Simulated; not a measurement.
# YNaS2, a composed functional: a self-consistent calculation at fixed positions

Program: an electronic-structure code (development build), plane waves with its own PAW datasets. The cell is strained, with displaced atoms. It was generated, and needn't be a real material.

## Input

Lengths are in Å, energies in eV and positions fractional. Keys for the starting density, mixing and convergence are left out.

```yaml
crystal:
  lattice:
    - [3.997439, 0.075593, 0.028423]
    - [-1.933255, 3.46015, -0.036813]
    - [-1.929371, 1.084546, 6.592462]
  atoms:
    - { symbol: "Y", position: [0.534331, 0.496948, 0.498652] }
    - { symbol: Na, position: [0.969047, 0.004786, 0.999658] }
    - { symbol: S, position: [0.261498, 0.761844, 0.725064] }
    - { symbol: S, position: [0.743594, 0.236922, 0.288759] }
kpoints:
  mp_grid: { grid: [5, 5, 3], shift: [0.0, 0.5, 0.0] }
magnetization:
  spin_polarized: false
scf:
  occupations: { method: fermi_dirac }
  lower_state_search: "off"
hamiltonian:
  pseudopotentials: { kind: paw }
  xc: { exchange: slater, correlation: none }
basis:
  ecutwfc: 420
```

## Result

- Free energy: -6770.8734 eV per cell, -1692.7183 eV per atom (its zero depends on the PAW datasets)
- Energy extrapolated to zero smearing: -6770.8734 eV per cell
- Valence electrons: 32
- k-points at the start of the run: 38
- Spin: not polarised

Electrons near each atom are the smooth valence density's integral over a sphere (radii in Å: Y 1.40, Na 1.40, S 1.32). The spheres may overlap, only waves up to 11 Å⁻¹ are summed, and the values aren't ionic charges.

| Atom | Electrons |
|---|---|
| Y 1 | 8.91 |
| Na 2 | 8.25 |
| S 3 | 5.31 |
| S 4 | 5.37 |

Long-wave Fourier components of the smooth valence density, as its integral over the cell times exp(-iG·r), in electrons:

| h k l | d, Å | Re | Im |
|---|---|---|---|
| 0 0 1 | 6.613 | -2.86 | 0.05 |
| 1 0 0 | 3.476 | 0.59 | 2.67 |
| 0 1 0 | 3.451 | 1.51 | -0.33 |
| 1 -1 -1 | 3.353 | 2.26 | 2.97 |
| 1 0 -1 | 3.316 | 6.39 | -0.15 |
| 0 0 2 | 3.307 | 7.05 | 0.63 |
| 0 1 1 | 3.283 | 6.51 | 0.22 |
| 1 -1 0 | 3.247 | 6.16 | 0.31 |
| 1 0 1 | 2.882 | 16.2 | -0.03 |
| 0 1 -1 | 2.876 | 16.2 | 0.07 |
| 1 -1 -2 | 2.787 | 15.1 | 0.53 |
| 1 0 -2 | 2.628 | 3.65 | 2.35 |
| 1 -1 1 | 2.613 | 2.69 | 2.38 |
| 0 1 2 | 2.606 | 3.15 | -0.42 |

This state isn't known to be the ground state.
